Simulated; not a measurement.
# Ga4N4SeHo, PBE: a self-consistent calculation at fixed positions

Program: an electronic-structure code (development build), plane waves with its own PAW datasets. The cell is a stack of two films. It was generated, and needn't be a real material.

## Input

Lengths are in Å, energies in eV and positions fractional. Keys for the starting density, mixing and convergence are left out.

```yaml
crystal:
  lattice:
    - [3.459728, -0.040079, 0.001057]
    - [1.695154, 2.956564, -0.083661]
    - [0.003576, -0.328923, 12.318818]
  atoms:
    - { symbol: Ga, position: [0.278861, 0.669319, 0.10952] }
    - { symbol: Ga, position: [0.636206, 0.002254, 0.231102] }
    - { symbol: Ga, position: [0.955633, 0.338739, 0.379576] }
    - { symbol: Ga, position: [0.291513, 0.642847, 0.513252] }
    - { symbol: "N", position: [0.632939, 0.960388, 0.034366] }
    - { symbol: "N", position: [0.984417, 0.273388, 0.173313] }
    - { symbol: "N", position: [0.32994, 0.675492, 0.309809] }
    - { symbol: "N", position: [0.631747, 0.992789, 0.447838] }
    - { symbol: Se, position: [0.471761, 0.95362, 0.868301] }
    - { symbol: Ho, position: [0.809391, 0.257041, 0.662225] }
kpoints:
  mp_grid: { grid: [6, 6, 2], shift: [0.0, 0.0, 0.5] }
magnetization:
  spin_polarized: false
scf:
  occupations: { method: gaussian, width: 0.0498 }
  lower_state_search: "off"
hamiltonian:
  pseudopotentials: { kind: paw }
  xc: pbe
basis:
  ecutwfc: 420
```

## Result

- Free energy: -33444.7996 eV per cell, -3344.4800 eV per atom (its zero depends on the PAW datasets)
- Energy extrapolated to zero smearing: -33444.7720 eV per cell
- Valence electrons: 109
- k-points at the start of the run: 36
- Spin: not polarised

Electrons near each atom are the smooth valence density's integral over a sphere (radii in Å: Ga 1.40, N 1.02, Se 1.40, Ho 1.40). The spheres may overlap, only waves up to 11 Å⁻¹ are summed, and the values aren't ionic charges.

| Atom | Electrons |
|---|---|
| Ga 1 | 12.62 |
| Ga 2 | 12.77 |
| Ga 3 | 12.66 |
| Ga 4 | 12.66 |
| N 5 | 4.66 |
| N 6 | 4.99 |
| N 7 | 4.92 |
| N 8 | 4.89 |
| Se 9 | 14.77 |
| Ho 10 | 19.20 |

Long-wave Fourier components of the smooth valence density, as its integral over the cell times exp(-iG·r), in electrons:

| h k l | d, Å | Re | Im |
|---|---|---|---|
| 0 0 1 | 12.305 | -9.97 | -10.9 |
| 0 0 2 | 6.152 | -4.57 | -6.45 |
| 0 0 3 | 4.101 | -5.29 | 0.95 |
| 0 0 4 | 3.076 | -17.9 | 8.27 |
| 1 0 0 | 3.021 | -9.65 | 4.72 |
| 0 1 0 | 2.973 | 8.45 | -2.59 |
| 1 1 0 | 2.960 | 9.48 | -4.92 |
| 1 0 1 | 2.952 | -20.2 | -8.74 |
| 0 1 -1 | 2.926 | 6.01 | 7.77 |
| 1 0 -1 | 2.915 | -6.42 | -2.49 |
| 1 1 -1 | 2.896 | -23.5 | -1.30 |
| 1 1 1 | 2.860 | -6.51 | 7.65 |
| 0 1 1 | 2.854 | 21.9 | 15.0 |
| 1 0 2 | 2.741 | 1.50 | -22.1 |

This state isn't known to be the ground state.
